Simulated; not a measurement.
# Si2Cr2U, PBE: a self-consistent calculation at fixed positions

Program: an electronic-structure code (development build), plane waves with its own PAW datasets. The cell matches entry 1532855 of the Crystallography Open Database, at 1.001 times its volume per atom.

## Input

Lengths are in Å, energies in eV and positions fractional. Keys for the starting density, mixing and convergence are left out.

```yaml
crystal:
  lattice:
    - [0.0, 3.913779, 0.0]
    - [3.913779, 0.0, 0.0]
    - [1.956889, 1.956889, -5.254545]
  atoms:
    - { symbol: Si, position: [0.38631, 0.38631, 0.22738] }
    - { symbol: Si, position: [0.61369, 0.61369, 0.77262] }
    - { symbol: Cr, position: [0.75, 0.25, 0.5] }
    - { symbol: Cr, position: [0.25, 0.75, 0.5] }
    - { symbol: U, position: [0.0, 0.0, 0.0] }
kpoints:
  mp_grid: { grid: [5, 5, 4], shift: [0.5, 0.5, 0.5] }
magnetization:
  spin_polarized: false
scf:
  occupations: { method: fermi_dirac }
  lower_state_search: "off"
hamiltonian:
  pseudopotentials: { kind: paw }
  xc: pbe
basis:
  ecutwfc: 420
```

## Result

- Free energy: -22118.6309 eV per cell, -4423.7262 eV per atom (its zero depends on the PAW datasets)
- Energy extrapolated to zero smearing: -22118.4299 eV per cell
- Valence electrons: 50
- k-points at the start of the run: 30
- Spin: not polarised

Electrons near each atom are the smooth valence density's integral over a sphere (radii in Å: Si 1.40, Cr 1.40, U 1.40). The spheres may overlap, only waves up to 11 Å⁻¹ are summed, and the values aren't ionic charges.

| Atom | Electrons |
|---|---|
| Si 1 | 3.87 |
| Si 2 | 3.87 |
| Cr 3 | 13.63 |
| Cr 4 | 13.63 |
| U 5 | 10.85 |

Long-wave Fourier components of the smooth valence density, as the integral over the cell of the density times exp(-iG·r), in electrons:

| h k l | d, Å | Re | Im |
|---|---|---|---|
| 0 0 1 | 5.255 | -13.5 | 0.00 |
| 0 1 0 | 3.668 | 4.62 | 0.00 |
| 0 1 1 | 3.668 | 4.62 | 0.00 |
| 1 0 0 | 3.668 | 4.62 | 0.00 |
| 1 0 1 | 3.668 | 4.62 | 0.00 |
| 1 -1 0 | 2.768 | -11.4 | 0.00 |
| 1 1 1 | 2.768 | -11.4 | 0.00 |
| 0 0 2 | 2.627 | 19.7 | 0.00 |
| 0 1 -1 | 2.610 | 4.87 | 0.00 |
| 1 0 -1 | 2.610 | 4.87 | 0.00 |
| 0 1 2 | 2.610 | 4.87 | 0.00 |
| 1 0 2 | 2.610 | 4.87 | 0.00 |
| 1 1 0 | 2.449 | 19.6 | 0.00 |
| 1 -1 1 | 2.449 | 19.6 | 0.00 |

This state isn't known to be the ground state. Spin polarisation was switched off, and a magnetic state may lie much lower.
